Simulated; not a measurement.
# W4Mg4, PBE with spin-orbit coupling: a self-consistent calculation at fixed positions

Program: an electronic-structure code (development build), plane waves with its own PAW datasets. The cell matches entry 9015083 of the Crystallography Open Database, at 0.962 times its volume per atom.

## Input

Lengths are in Å, energies in eV and positions fractional. Keys for the starting density, mixing and convergence are left out.

```yaml
crystal:
  lattice:
    - [4.64732257, 0.0, 4.85616061]
    - [0.0, 5.58664959, 0.0]
    - [4.59137711, 0.0, -4.85616061]
  atoms:
    - { symbol: W, position: [0.125, 0.182, 0.875], spin: 1, spin_axis: [0.68702, 0.0, -0.72664] }
    - { symbol: W, position: [0.625, 0.182, 0.375], spin: -1, spin_axis: [0.68702, 0.0, -0.72664] }
    - { symbol: W, position: [0.375, 0.818, 0.625], spin: 1, spin_axis: [0.68702, 0.0, -0.72664] }
    - { symbol: W, position: [0.875, 0.818, 0.125], spin: -1, spin_axis: [0.68702, 0.0, -0.72664] }
    - { symbol: Mg, position: [0.375, 0.68, 0.125] }
    - { symbol: Mg, position: [0.875, 0.68, 0.625] }
    - { symbol: Mg, position: [0.125, 0.32, 0.375] }
    - { symbol: Mg, position: [0.625, 0.32, 0.875] }
kpoints:
  mp_grid: { grid: [3, 3, 3], shift: [0.0, 0.5, 0.5] }
magnetization:
  noncollinear: true
  spin_orbit: true
scf:
  occupations: { method: gaussian, width: 0.0453 }
hamiltonian:
  pseudopotentials: { kind: paw_fr }
  xc: pbe
basis:
  ecutwfc: 420
```

## Result

- Free energy: -49315.0060 eV per cell, -6164.3758 eV per atom (its zero depends on the PAW datasets)
- Energy extrapolated to zero smearing: -49315.0020 eV per cell
- Valence electrons: 96
- k-points at the start of the run: 14
- Spin: spinor wavefunctions
- Total spin moment of the cell: about (0.0, 0.0, 0.0) μB

Electrons near each atom are the smooth valence density's integral over a sphere (radii in Å: W 1.40, Mg 1.40). The spheres may overlap, only waves up to 11 Å⁻¹ are summed, and the values aren't ionic charges. The spin moments are the program's own, under a smooth weight round each atom that overlaps its neighbours', so an atom can show some of a neighbour's spin and they needn't add up to the total.

| Atom | Electrons | Spin moment (x, y, z), μB |
|---|---|---|
| W 1 | 11.78 | -0.11, -0.77, -0.30 |
| W 2 | 11.78 | 0.11, 0.77, 0.30 |
| W 3 | 11.78 | -0.11, -0.77, -0.30 |
| W 4 | 11.78 | 0.11, 0.77, 0.30 |
| Mg 5 | 8.67 | 0.00, 0.00, 0.00 |
| Mg 6 | 8.67 | 0.00, 0.00, 0.00 |
| Mg 7 | 8.67 | 0.00, 0.00, 0.00 |
| Mg 8 | 8.67 | 0.00, 0.00, 0.00 |

Long-wave Fourier components of the smooth valence density, as its integral over the cell times exp(-iG·r), in electrons:

| h k l | d, Å | Re | Im |
|---|---|---|---|
| 0 1 0 | 5.587 | 4.17 | 0.00 |
| 1 0 -1 | 4.856 | 0.02 | 0.00 |
| 1 0 1 | 4.619 | 8.36 | 0.00 |
| 1 1 -1 | 3.665 | -4.15 | 0.00 |
| 1 -1 -1 | 3.665 | 4.11 | 0.00 |
| 1 1 1 | 3.560 | 27.3 | 0.00 |
| 1 -1 1 | 3.560 | 27.3 | 0.00 |
| 2 1 0 | 2.877 | -49.7 | 0.00 |
| 2 -1 0 | 2.877 | 49.7 | 0.00 |
| 0 1 2 | 2.865 | 49.5 | 0.00 |
| 0 1 -2 | 2.865 | -49.5 | 0.00 |
| 0 2 0 | 2.793 | -34.3 | 0.00 |
| 2 0 -2 | 2.428 | -47.2 | 0.00 |
| 1 2 -1 | 2.421 | -36.1 | 0.00 |

This state isn't known to be the ground state.
